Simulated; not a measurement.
# K2Al2La, r2SCAN with spin-orbit coupling: a self-consistent calculation at fixed positions

Program: an electronic-structure code (development build), plane waves with its own PAW datasets. The cell is a known structure type with other elements put in, then strained and with its atoms displaced. It was generated, and needn't be a real material.

## Input

Lengths are in Å, energies in eV and positions fractional. Keys for the starting density, mixing and convergence are left out.

```yaml
crystal:
  lattice:
    - [2.301241, 3.877917, 0.130419]
    - [-2.53138, 4.010788, 0.076886]
    - [0.087369, 0.195338, 7.82923]
  atoms:
    - { symbol: K, position: [0.294517, 0.323546, 0.288117] }
    - { symbol: K, position: [0.648549, 0.714928, 0.682104] }
    - { symbol: Al, position: [0.324276, 0.368029, 0.630961] }
    - { symbol: Al, position: [0.623076, 0.679263, 0.343123] }
    - { symbol: La, position: [0.045177, 0.985454, 0.00994] }
kpoints:
  mp_grid: { grid: [5, 4, 3], shift: [0.5, 0.0, 0.5] }
magnetization:
  noncollinear: true
  spin_orbit: true
scf:
  occupations: { method: fermi_dirac }
hamiltonian:
  pseudopotentials: { kind: paw_fr }
  xc: r2scan
basis:
  ecutwfc: 500
```

## Result

- Free energy: -10407.9573 eV per cell, -2081.5915 eV per atom (its zero depends on the PAW datasets)
- Energy extrapolated to zero smearing: -10407.8674 eV per cell
- Valence electrons: 35
- k-points at the start of the run: 31
- Spin: spinor wavefunctions, with every site's spin moment under 0.01 μB

Electrons near each atom are the smooth valence density's integral over a sphere (radii in Å: K 1.40, Al 1.40, La 1.40). The spheres may overlap, only waves up to 11 Å⁻¹ are summed, and the values aren't ionic charges.

| Atom | Electrons |
|---|---|
| K 1 | 8.12 |
| K 2 | 8.10 |
| Al 3 | 1.90 |
| Al 4 | 1.94 |
| La 5 | 8.12 |

Long-wave Fourier components of the smooth valence density, as its integral over the cell times exp(-iG·r), in electrons:

| h k l | d, Å | Re | Im |
|---|---|---|---|
| 0 0 1 | 7.820 | 0.91 | -1.32 |
| 0 1 0 | 4.224 | 0.45 | 1.32 |
| 1 0 0 | 4.013 | -1.17 | -2.84 |
| 1 1 0 | 3.936 | -3.61 | -1.62 |
| 0 0 2 | 3.910 | -4.22 | -2.53 |
| 0 1 1 | 3.727 | -1.86 | 0.25 |
| 0 1 -1 | 3.706 | 16.0 | -1.51 |
| 1 0 1 | 3.640 | -1.19 | -3.47 |
| 1 1 1 | 3.592 | 14.1 | 0.16 |
| 1 0 -1 | 3.504 | 15.4 | -0.19 |
| 1 1 -1 | 3.444 | 1.20 | -0.54 |
| 0 1 2 | 2.879 | 11.3 | 0.34 |
| 1 0 2 | 2.868 | 11.0 | 1.53 |
| 0 1 -2 | 2.860 | 1.09 | 1.50 |

This state isn't known to be the ground state.
